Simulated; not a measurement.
# Al3Si2Tb2Ge2P6, PBE: a self-consistent calculation at fixed positions

Program: an electronic-structure code (development build), plane waves with its own PAW datasets. The cell is a stack of two films. It was generated, and needn't be a real material.

## Input

Lengths are in Å, energies in eV and positions fractional. Keys for the starting density, mixing and convergence are left out.

```yaml
crystal:
  lattice:
    - [5.990288, -0.039774, -0.05821]
    - [0.789462, -5.326837, 0.011243]
    - [-0.094474, -0.033663, 9.738961]
  atoms:
    - { symbol: Al, position: [0.625279, 0.251938, 0.34559] }
    - { symbol: Al, position: [0.455027, 0.08656, 0.057172] }
    - { symbol: Al, position: [0.754437, 0.740114, 0.214694] }
    - { symbol: Si, position: [0.963951, 0.456982, 0.38507] }
    - { symbol: Si, position: [0.241829, 0.115105, 0.327056] }
    - { symbol: Tb, position: [0.260225, 0.606463, 0.184101] }
    - { symbol: Tb, position: [0.882346, 0.219685, 0.077938] }
    - { symbol: Ge, position: [0.532239, 0.239659, 0.585831] }
    - { symbol: Ge, position: [0.052971, 0.742306, 0.796801] }
    - { symbol: P, position: [0.574065, 0.824425, 0.866418] }
    - { symbol: P, position: [0.082118, 0.798772, 0.597381] }
    - { symbol: P, position: [0.101953, 0.284137, 0.865218] }
    - { symbol: P, position: [0.03598, 0.183915, 0.573238] }
    - { symbol: P, position: [0.435739, 0.760706, 0.574379] }
    - { symbol: P, position: [0.524267, 0.191354, 0.815856] }
kpoints:
  mp_grid: { grid: [3, 4, 2], shift: [0.0, 0.5, 0.5] }
magnetization:
  spin_polarized: false
scf:
  occupations: { method: fermi_dirac, width: 0.0744 }
  lower_state_search: "off"
hamiltonian:
  pseudopotentials: { kind: paw }
  xc: pbe
basis:
  ecutwfc: 420
```

## Result

- Free energy: -35880.7254 eV per cell, -2392.0484 eV per atom (its zero depends on the PAW datasets)
- Energy extrapolated to zero smearing: -35880.1615 eV per cell
- Valence electrons: 113
- k-points at the start of the run: 12
- Spin: not polarised

Electrons near each atom are the smooth valence density's integral over a sphere (radii in Å: Al 1.40, Si 1.40, Tb 1.40, Ge 1.40, P 1.39). The spheres may overlap, only waves up to 11 Å⁻¹ are summed, and the values aren't ionic charges.

| Atom | Electrons |
|---|---|
| Al 1 | 2.18 |
| Al 2 | 2.23 |
| Al 3 | 2.07 |
| Si 4 | 3.52 |
| Si 5 | 3.29 |
| Tb 6 | 16.92 |
| Tb 7 | 17.03 |
| Ge 8 | 12.96 |
| Ge 9 | 13.14 |
| P 10 | 4.66 |
| P 11 | 5.39 |
| P 12 | 4.42 |
| P 13 | 4.69 |
| P 14 | 4.44 |
| P 15 | 4.90 |

Long-wave Fourier components of the smooth valence density, as its integral over the cell times exp(-iG·r), in electrons:

| h k l | d, Å | Re | Im |
|---|---|---|---|
| 0 0 1 | 9.737 | 8.65 | 1.39 |
| 1 0 0 | 5.919 | 9.69 | -10.5 |
| 0 1 0 | 5.321 | -3.45 | -9.12 |
| 1 0 -1 | 5.104 | 20.3 | 4.60 |
| 1 0 1 | 5.013 | 11.8 | 1.51 |
| 0 0 2 | 4.869 | -5.99 | -22.8 |
| 0 1 1 | 4.684 | -6.52 | 13.3 |
| 0 1 -1 | 4.656 | 2.35 | -10.2 |
| 1 1 0 | 4.298 | 19.5 | 18.2 |
| 1 1 -1 | 3.945 | 17.0 | 2.60 |
| 1 1 1 | 3.919 | -2.70 | -15.2 |
| 1 0 -2 | 3.798 | -4.92 | 11.5 |
| 1 0 2 | 3.723 | -5.31 | 21.0 |
| 1 -1 0 | 3.686 | -22.6 | 3.89 |

This state isn't known to be the ground state.
